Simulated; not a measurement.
# O2NCH3, PBE0: a self-consistent calculation at fixed positions

Program: an electronic-structure code (development build), plane waves with its own PAW datasets. The system is an isolated atom, molecule or cluster in a periodic box.

## Input

Lengths are in Å, energies in eV and positions fractional. Keys for the starting density, mixing and convergence are left out.

```yaml
crystal:
  lattice:
    - [9.952402, 0.0, 0.0]
    - [0.0, 11.52823, 0.0]
    - [0.0, 0.0, 9.965726]
  atoms:
    - { symbol: O, position: [0.577082222, 0.496747492, 0.439401553] }
    - { symbol: "N", position: [0.542657633, 0.56388284, 0.536113238] }
    - { symbol: C, position: [0.468323464, 0.419743851, 0.408082936], spin: -1.0 }
    - { symbol: O, position: [0.448456978, 0.348021406, 0.514376648], spin: 1.0 }
    - { symbol: H, position: [0.551540027, 0.651978594, 0.496181771] }
    - { symbol: H, position: [0.607696041, 0.566484228, 0.609099963] }
    - { symbol: H, position: [0.392303959, 0.476138882, 0.390900037] }
kpoints:
  mp_grid: { grid: [1, 1, 1], shift: [0, 0, 0] }
magnetization:
  spin_polarized: true
scf:
  occupations: { method: fermi_dirac }
hamiltonian:
  pseudopotentials: { kind: paw }
  xc: pbe0
basis:
  ecutwfc: 420
```

## Result

- Free energy: -1810.8235 eV per cell, -258.6891 eV per atom (its zero depends on the PAW datasets)
- Energy extrapolated to zero smearing: -1810.8235 eV per cell
- Valence electrons: 24
- k-points at the start of the run: 1
- Spin: collinear
- Total spin moment of the cell: about 0.0 μB

Electrons near each atom are the smooth valence density's integral over a sphere (radii in Å: O 0.95, N 1.02, C 1.06, H 0.66). The spheres may overlap, only waves up to 11 Å⁻¹ are summed, and the values aren't ionic charges. The spin moments are the program's own, from other spheres that don't overlap.

| Atom | Electrons | Spin moment, μB |
|---|---|---|
| O 1 | 6.17 | 0.00 |
| N 2 | 5.83 | 0.00 |
| C 3 | 4.69 | 0.03 |
| O 4 | 5.65 | -0.11 |
| H 5 | 0.86 | 0.00 |
| H 6 | 1.06 | 0.00 |
| H 7 | 0.96 | 0.00 |

Long-wave Fourier components of the smooth valence density, as its integral over the cell times exp(-iG·r), in electrons:

| h k l | d, Å | Re | Im |
|---|---|---|---|
| 0 1 0 | 11.528 | -19.4 | -4.01 |
| 0 0 1 | 9.966 | -21.5 | -2.52 |
| 1 0 0 | 9.952 | -21.4 | 1.63 |
| 0 1 1 | 7.539 | 16.1 | 6.22 |
| 0 1 -1 | 7.539 | 18.5 | 1.10 |
| 1 1 0 | 7.533 | 14.5 | 1.42 |
| 1 -1 0 | 7.533 | 20.0 | -5.93 |
| 1 0 1 | 7.042 | 19.2 | 0.65 |
| 1 0 -1 | 7.042 | 19.3 | -3.65 |
| 1 1 1 | 6.010 | -11.8 | -3.56 |
| 1 1 -1 | 6.010 | -13.9 | 1.05 |
| 1 -1 1 | 6.010 | -19.0 | 3.37 |
| 1 -1 -1 | 6.010 | -16.9 | 7.51 |
| 0 2 0 | 5.764 | 9.62 | 3.85 |

This state isn't known to be the ground state.
